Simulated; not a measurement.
# Mg4Si4H4F4, PBE: a self-consistent calculation at fixed positions

Program: an electronic-structure code (development build), plane waves with its own PAW datasets. The cell is disordered. It was generated, and needn't be a real material.

## Input

Lengths are in Å, energies in eV and positions fractional. Keys for the starting density, mixing and convergence are left out.

```yaml
crystal:
  lattice:
    - [6.412788, -0.485447, 0.110746]
    - [-0.58204, 5.500168, 0.566805]
    - [-1.287499, -0.987197, 5.287164]
  atoms:
    - { symbol: Mg, position: [0.885393, 0.691473, 0.006712] }
    - { symbol: Mg, position: [0.791428, 0.956474, 0.57623] }
    - { symbol: Mg, position: [0.247157, 0.445344, 0.91928] }
    - { symbol: Mg, position: [0.70028, 0.428263, 0.486614] }
    - { symbol: Si, position: [0.155093, 0.976121, 0.400062] }
    - { symbol: Si, position: [0.383714, 0.672104, 0.480542] }
    - { symbol: Si, position: [0.962267, 0.280149, 0.206304] }
    - { symbol: Si, position: [0.606033, 0.249459, 0.91071] }
    - { symbol: H, position: [0.4686, 0.027524, 0.460145] }
    - { symbol: H, position: [0.014244, 0.328333, 0.575228] }
    - { symbol: H, position: [0.20435, 0.821563, 0.939123] }
    - { symbol: H, position: [0.486152, 0.901383, 0.920408] }
    - { symbol: F, position: [0.054986, 0.616745, 0.501884] }
    - { symbol: F, position: [0.331662, 0.305901, 0.312093] }
    - { symbol: F, position: [0.295216, 0.024908, 0.784815] }
    - { symbol: F, position: [0.696815, 0.975734, 0.145432] }
kpoints:
  mp_grid: { grid: [3, 4, 4], shift: [0.0, 0.5, 0.0] }
magnetization:
  spin_polarized: false
scf:
  occupations: { method: fermi_dirac }
  lower_state_search: "off"
hamiltonian:
  pseudopotentials: { kind: paw }
  xc: pbe
basis:
  ecutwfc: 420
```

## Result

- Free energy: -13524.2224 eV per cell, -845.2639 eV per atom (its zero depends on the PAW datasets)
- Energy extrapolated to zero smearing: -13524.1462 eV per cell
- Valence electrons: 88
- k-points at the start of the run: 24
- Spin: not polarised

Electrons near each atom are the smooth valence density's integral over a sphere (radii in Å: Mg 1.40, Si 1.40, H 0.66, F 0.96). The spheres may overlap, only waves up to 11 Å⁻¹ are summed, and the values aren't ionic charges.

| Atom | Electrons |
|---|---|
| Mg 1 | 9.00 |
| Mg 2 | 9.04 |
| Mg 3 | 8.93 |
| Mg 4 | 9.08 |
| Si 5 | 3.44 |
| Si 6 | 3.26 |
| Si 7 | 3.43 |
| Si 8 | 3.31 |
| H 9 | 0.63 |
| H 10 | 0.62 |
| H 11 | 0.55 |
| H 12 | 0.52 |
| F 13 | 6.74 |
| F 14 | 6.72 |
| F 15 | 6.71 |
| F 16 | 6.70 |

Long-wave Fourier components of the smooth valence density, as its integral over the cell times exp(-iG·r), in electrons:

| h k l | d, Å | Re | Im |
|---|---|---|---|
| 1 0 0 | 6.181 | 4.75 | 3.10 |
| 0 1 0 | 5.448 | -2.67 | -0.17 |
| 0 0 1 | 5.392 | -5.45 | 0.39 |
| 1 0 -1 | 4.582 | -5.35 | -7.05 |
| 1 -1 0 | 4.544 | 2.65 | -3.61 |
| 0 1 -1 | 4.026 | 4.58 | -0.09 |
| 1 1 0 | 3.745 | -13.0 | 18.9 |
| 1 0 1 | 3.688 | 5.48 | -5.82 |
| 0 1 1 | 3.664 | -2.99 | 5.92 |
| 1 -1 -1 | 3.621 | 0.54 | 6.99 |
| 1 1 -1 | 3.403 | -15.6 | 4.26 |
| 1 -1 1 | 3.345 | 6.07 | 1.21 |
| 2 0 0 | 3.091 | -23.2 | 6.18 |
| 2 0 -1 | 2.972 | 0.59 | 11.2 |

This state isn't known to be the ground state.
